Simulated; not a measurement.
# Ir3Ho, PBE: a self-consistent calculation at fixed positions

Program: an electronic-structure code (development build), plane waves with its own PAW datasets. The cell is a known structure type with other elements put in, then strained and with its atoms displaced. It was generated, and needn't be a real material.

## Input

Lengths are in Å, energies in eV and positions fractional. Keys for the starting density, mixing and convergence are left out.

```yaml
crystal:
  lattice:
    - [3.992354, 0.01315, 0.004719]
    - [0.01315, 3.986943, 0.006618]
    - [0.004719, 0.006618, 3.986634]
  atoms:
    - { symbol: Ir, position: [0.976655, 0.426593, 0.455141] }
    - { symbol: Ir, position: [0.470227, 0.965031, 0.499674] }
    - { symbol: Ir, position: [0.439295, 0.481458, 0.97278] }
    - { symbol: Ho, position: [0.961484, 0.988278, 0.990084] }
kpoints:
  mp_grid: { grid: [5, 5, 5], shift: [0.5, 0.5, 0.5] }
magnetization:
  spin_polarized: false
scf:
  occupations: { method: cold, width: 0.0336 }
  lower_state_search: "off"
hamiltonian:
  pseudopotentials: { kind: paw }
  xc: pbe
basis:
  ecutwfc: 420
```

## Result

- Free energy: -47123.2845 eV per cell, -11780.8211 eV per atom (its zero depends on the PAW datasets)
- Energy extrapolated to zero smearing: -47123.2845 eV per cell
- Valence electrons: 72
- k-points at the start of the run: 63
- Spin: not polarised

Electrons near each atom are the smooth valence density's integral over a sphere (radii in Å: Ir 1.40, Ho 1.40). The spheres may overlap, only waves up to 11 Å⁻¹ are summed, and the values aren't ionic charges.

| Atom | Electrons |
|---|---|
| Ir 1 | 16.11 |
| Ir 2 | 16.06 |
| Ir 3 | 16.07 |
| Ho 4 | 19.53 |

Long-wave Fourier components of the smooth valence density, as its integral over the cell times exp(-iG·r), in electrons:

| h k l | d, Å | Re | Im |
|---|---|---|---|
| 1 0 0 | 3.992 | 4.19 | -1.27 |
| 0 1 0 | 3.987 | 4.73 | -3.09 |
| 0 0 1 | 3.987 | 3.96 | -0.37 |
| 1 1 0 | 2.830 | 4.32 | -0.56 |
| 1 0 1 | 2.824 | 5.13 | -3.16 |
| 0 1 1 | 2.824 | 1.68 | 3.39 |
| 1 0 -1 | 2.818 | 3.57 | 3.35 |
| 0 1 -1 | 2.814 | 3.73 | 0.30 |
| 1 -1 0 | 2.812 | 3.61 | 7.82 |
| 1 1 1 | 2.312 | 26.9 | 16.9 |
| 1 1 -1 | 2.304 | 30.7 | 10.1 |
| 1 -1 -1 | 2.299 | 30.9 | -2.44 |
| 1 -1 1 | 2.297 | 31.2 | 5.03 |
| 2 0 0 | 1.996 | 23.0 | 11.9 |

This state isn't known to be the ground state.
